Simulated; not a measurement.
# F6CoSn, r2SCAN: a self-consistent calculation at fixed positions

Program: an electronic-structure code (development build), plane waves with its own PAW datasets. The cell matches entry 1537435 of the Crystallography Open Database, at 0.981 times its volume per atom.

## Input

Lengths are in Å, energies in eV and positions fractional. Keys for the starting density, mixing and convergence are left out.

```yaml
crystal:
  lattice:
    - [2.58844124, 1.49444109, 4.61392258]
    - [-2.58844124, 1.49444109, 4.61392258]
    - [0.0, -2.98887225, 4.61392258]
  atoms:
    - { symbol: F, position: [0.421, 0.809, 0.019], spin: 0.0 }
    - { symbol: F, position: [0.019, 0.421, 0.809], spin: 0.0 }
    - { symbol: F, position: [0.809, 0.019, 0.421], spin: 0.0 }
    - { symbol: F, position: [0.579, 0.191, 0.981], spin: 0.0 }
    - { symbol: F, position: [0.981, 0.579, 0.191], spin: 0.0 }
    - { symbol: F, position: [0.191, 0.981, 0.579], spin: 0.0 }
    - { symbol: Co, position: [0.5, 0.5, 0.5], spin: 3.0 }
    - { symbol: Sn, position: [0.0, 0.0, 0.0], spin: 0.0 }
kpoints:
  mp_grid: { grid: [4, 4, 4], shift: [0.5, 0.5, 0.5] }
magnetization:
  spin_polarized: true
scf:
  occupations: { method: gaussian, width: 0.2853 }
hamiltonian:
  pseudopotentials: { kind: paw }
  xc: r2scan
total_charge: 1
basis:
  ecutwfc: 500
```

## Result

- Free energy: -16031.9568 eV per cell, -2003.9946 eV per atom (its zero depends on the PAW datasets)
- Energy extrapolated to zero smearing: -16031.8798 eV per cell
- Valence electrons: 72
- k-points at the start of the run: 32 (the crystal's symmetry wasn't imposed)
- Spin: collinear
- Total spin moment of the cell: about 4.0 μB

Electrons near each atom are the smooth valence density's integral over a sphere (radii in Å: F 0.96, Co 1.39, Sn 1.40). The spheres may overlap, only waves up to 11 Å⁻¹ are summed, and the values aren't ionic charges. The spin moments are the program's own, from other spheres that don't overlap.

| Atom | Electrons | Spin moment, μB |
|---|---|---|
| F 1 | 6.66 | 0.14 |
| F 2 | 6.66 | 0.13 |
| F 3 | 6.66 | 0.13 |
| F 4 | 6.66 | 0.14 |
| F 5 | 6.66 | 0.13 |
| F 6 | 6.66 | 0.13 |
| Co 7 | 15.08 | 3.12 |
| Sn 8 | 12.78 | 0.00 |

Long-wave Fourier components of the smooth valence density, as its integral over the cell times exp(-iG·r), in electrons:

| h k l | d, Å | Re | Im |
|---|---|---|---|
| 1 1 1 | 4.614 | -3.53 | 0.00 |
| 1 0 0 | 4.265 | 2.12 | 0.00 |
| 0 1 0 | 4.265 | 2.10 | 0.00 |
| 0 0 1 | 4.265 | 2.11 | 0.00 |
| 1 1 0 | 3.763 | 18.5 | 0.00 |
| 1 0 1 | 3.763 | 18.5 | 0.00 |
| 0 1 1 | 3.763 | 18.5 | 0.00 |
| 2 1 1 | 2.739 | 22.5 | 0.00 |
| 1 2 1 | 2.739 | 22.5 | 0.00 |
| 1 1 2 | 2.739 | 22.5 | 0.00 |
| 1 0 -1 | 2.588 | 5.14 | 0.00 |
| 0 1 -1 | 2.588 | 5.17 | 0.00 |
| 1 -1 0 | 2.588 | 5.17 | 0.00 |
| 2 2 1 | 2.356 | -8.71 | 0.00 |

This state isn't known to be the ground state.
